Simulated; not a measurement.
# CuBr, a composed functional: a self-consistent calculation at fixed positions

Program: an electronic-structure code (development build), plane waves with its own PAW datasets. The cell is strained, with displaced atoms. It was generated, and needn't be a real material.

## Input

Lengths are in Å, energies in eV and positions fractional. Keys for the starting density, mixing and convergence are left out.

```yaml
crystal:
  lattice:
    - [-0.054986, 2.860318, 2.905396]
    - [2.833662, 0.010256, 2.840154]
    - [2.862789, 2.824202, -0.01887]
  atoms:
    - { symbol: Cu, position: [0.980757, 0.072876, 0.976854], spin: 1.0 }
    - { symbol: Br, position: [0.284951, 0.234997, 0.196566], spin: 0.0 }
kpoints:
  mp_grid: { grid: [3, 3, 3], shift: [0, 0, 0] }
magnetization:
  spin_polarized: true
scf:
  occupations: { method: fermi_dirac }
hamiltonian:
  pseudopotentials: { kind: paw }
  xc:
    exchange: hjs_pbesol
    correlation: pbesol
    exx: { coeff: 0.214, omega: 0.235 }
basis:
  ecutwfc: 420
```

## Result

The hybrid ran on the mesh above. Its free energy and density were then corrected to a 5×6×5 mesh, by adding the change that a PBEsol run showed between the two meshes.

- Free energy: -9346.8613 eV per cell, -4673.4306 eV per atom (its zero depends on the PAW datasets)
- Valence electrons: 26
- k-points at the start of the run: 14
- Spin: collinear, with every site's spin moment under 0.01 μB

Electrons near each atom are the smooth valence density's integral over a sphere (radii in Å: Cu 1.40, Br 1.40). The spheres may overlap, only waves up to 11 Å⁻¹ are summed, and the values aren't ionic charges.

| Atom | Electrons |
|---|---|
| Cu 1 | 18.47 |
| Br 2 | 6.22 |

Long-wave Fourier components of the smooth valence density, as the integral over the cell of the density times exp(-iG·r), in electrons:

| h k l | d, Å | Re | Im |
|---|---|---|---|
| 1 0 0 | 3.368 | 14.5 | -1.51 |
| 0 0 1 | 3.311 | 16.2 | -0.96 |
| 1 1 1 | 3.284 | 14.2 | 0.33 |
| 0 1 0 | 3.268 | 13.9 | -9.95 |
| 1 1 0 | 2.881 | 11.0 | -4.43 |
| 0 1 1 | 2.875 | 11.3 | -5.53 |
| 1 0 1 | 2.837 | 11.3 | 3.45 |
| 1 0 -1 | 2.065 | 12.6 | -0.74 |
| 2 1 1 | 2.038 | 12.5 | -0.84 |
| 1 -1 0 | 2.028 | 10.5 | 6.15 |
| 1 1 2 | 2.010 | 12.2 | -0.16 |
| 1 2 1 | 2.006 | 9.92 | -6.79 |
| 0 1 -1 | 2.005 | 10.2 | -6.74 |
| 2 1 0 | 1.758 | 10.1 | -1.97 |

This state isn't known to be the ground state.
